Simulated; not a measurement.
# I3CsGe, PBE: a self-consistent calculation at fixed positions

Program: an electronic-structure code (development build), plane waves with its own PAW datasets. The cell is strained, with displaced atoms. It was generated, and needn't be a real material.

## Input

Lengths are in Å, energies in eV and positions fractional. Keys for the starting density, mixing and convergence are left out.

```yaml
crystal:
  lattice:
    - [4.16494, 2.348362, 3.589002]
    - [-4.202073, 2.381595, 3.610208]
    - [0.010214, -4.678731, 3.564651]
  atoms:
    - { symbol: I, position: [0.4908, 0.027722, 0.480922] }
    - { symbol: I, position: [0.556206, 0.5631, 0.037881] }
    - { symbol: I, position: [0.971268, 0.455161, 0.501608] }
    - { symbol: Cs, position: [0.003407, 0.091878, 0.94245] }
    - { symbol: Ge, position: [0.530524, 0.485313, 0.570775] }
kpoints:
  mp_grid: { grid: [3, 3, 3], shift: [0.5, 0.0, 0.0] }
magnetization:
  spin_polarized: false
scf:
  occupations: { method: fermi_dirac }
  lower_state_search: "off"
hamiltonian:
  pseudopotentials: { kind: paw }
  xc: pbe
basis:
  ecutwfc: 420
```

## Result

- Free energy: -32508.2234 eV per cell, -6501.6447 eV per atom (its zero depends on the PAW datasets)
- Energy extrapolated to zero smearing: -32508.2234 eV per cell
- Valence electrons: 74
- k-points at the start of the run: 14
- Spin: not polarised

Electrons near each atom are the smooth valence density's integral over a sphere (radii in Å: I 1.40, Cs 1.40, Ge 1.40). The spheres may overlap, only waves up to 11 Å⁻¹ are summed, and the values aren't ionic charges.

| Atom | Electrons |
|---|---|
| I 1 | 15.08 |
| I 2 | 15.09 |
| I 3 | 15.16 |
| Cs 4 | 6.69 |
| Ge 5 | 12.57 |

Long-wave Fourier components of the smooth valence density, as its integral over the cell times exp(-iG·r), in electrons:

| h k l | d, Å | Re | Im |
|---|---|---|---|
| 0 1 0 | 6.021 | -20.1 | -5.67 |
| 1 0 0 | 5.968 | -19.6 | 9.09 |
| 0 0 1 | 5.868 | -20.0 | 2.53 |
| 0 1 1 | 4.302 | 4.52 | 6.89 |
| 1 1 0 | 4.296 | 0.38 | -17.0 |
| 1 0 1 | 4.296 | 3.00 | 2.30 |
| 1 -1 0 | 4.183 | 2.43 | -1.61 |
| 0 1 -1 | 4.109 | -0.14 | 11.1 |
| 1 0 -1 | 4.081 | 2.76 | -0.71 |
| 1 1 1 | 3.588 | 23.5 | -0.14 |
| 1 -1 1 | 3.413 | 27.3 | 10.2 |
| 1 -1 -1 | 3.400 | 26.6 | 2.44 |
| 1 1 -1 | 3.357 | 22.8 | -9.37 |
| 0 2 0 | 3.011 | 35.9 | -6.30 |

This state isn't known to be the ground state.
